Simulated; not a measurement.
# Cd2H4O4, a composed functional: a self-consistent calculation at fixed positions

Program: an electronic-structure code (development build), plane waves with its own PAW datasets. The cell comes from a database entry, at a slightly scaled volume.

## Input

Lengths are in Å, energies in eV and positions fractional. Keys for the starting density, mixing and convergence are left out.

```yaml
crystal:
  lattice:
    - [-0.089944, 0.0, 3.389374]
    - [5.641653, 0.0, 0.0]
    - [2.775855, 5.091333, 1.694687]
  atoms:
    - { symbol: Cd, position: [0.84746, 0.84746, 0.30508] }
    - { symbol: Cd, position: [0.15254, 0.15254, 0.69492] }
    - { symbol: H, position: [0.162532, 0.675914, 0.67609] }
    - { symbol: H, position: [0.838622, 0.352004, 0.32391] }
    - { symbol: H, position: [0.832, 0.5, 0.0] }
    - { symbol: O, position: [0.489, 0.115, 0.0] }
    - { symbol: O, position: [0.2154, 0.5994, 0.5592] }
    - { symbol: O, position: [0.7746, 0.1586, 0.4408] }
    - { symbol: H, position: [0.25, 0.666, 0.0] }
    - { symbol: O, position: [0.942, 0.687, 0.0] }
kpoints:
  mp_grid: { grid: [6, 4, 4], shift: [0.5, 0.5, 0.5] }
magnetization:
  spin_polarized: false
scf:
  occupations: { method: methfessel_paxton, width: 0.038 }
  lower_state_search: "off"
hamiltonian:
  pseudopotentials: { kind: paw }
  xc: { exchange: rpw86, correlation: pbe }
basis:
  ecutwfc: 420
```

## Result

- Free energy: -18958.0709 eV per cell, -1895.8071 eV per atom (its zero depends on the PAW datasets)
- Energy extrapolated to zero smearing: -18958.0709 eV per cell
- Valence electrons: 68
- k-points at the start of the run: 48
- Spin: not polarised

Electrons near each atom are the smooth valence density's integral over a sphere (radii in Å: Cd 1.40, H 0.66, O 0.95). The spheres may overlap, only waves up to 11 Å⁻¹ are summed, and the values aren't ionic charges.

| Atom | Electrons |
|---|---|
| Cd 1 | 18.76 |
| Cd 2 | 18.76 |
| H 3 | 1.08 |
| H 4 | 1.08 |
| H 5 | 0.74 |
| O 6 | 5.52 |
| O 7 | 5.85 |
| O 8 | 5.85 |
| H 9 | 0.85 |
| O 10 | 5.84 |

Long-wave Fourier components of the smooth valence density, as its integral over the cell times exp(-iG·r), in electrons:

| h k l | d, Å | Re | Im |
|---|---|---|---|
| 0 0 1 | 5.091 | -10.0 | 0.00 |
| 0 1 0 | 4.934 | 18.3 | 0.47 |
| 0 1 1 | 4.934 | 18.3 | 0.47 |
| 1 0 0 | 3.216 | 18.3 | 1.31 |
| 1 0 1 | 3.216 | 18.3 | 1.31 |
| 1 -1 0 | 2.940 | 14.9 | -1.99 |
| 0 1 2 | 2.908 | -20.1 | 4.69 |
| 0 1 -1 | 2.908 | -20.1 | 4.69 |
| 1 1 1 | 2.872 | 12.6 | -0.40 |
| 0 2 1 | 2.820 | 25.0 | 0.96 |
| 1 -1 -1 | 2.546 | -5.64 | -11.8 |
| 1 -1 1 | 2.546 | -5.64 | -11.8 |
| 0 0 2 | 2.546 | -4.34 | 0.00 |
| 1 1 0 | 2.501 | -8.12 | 10.3 |

This state isn't known to be the ground state.
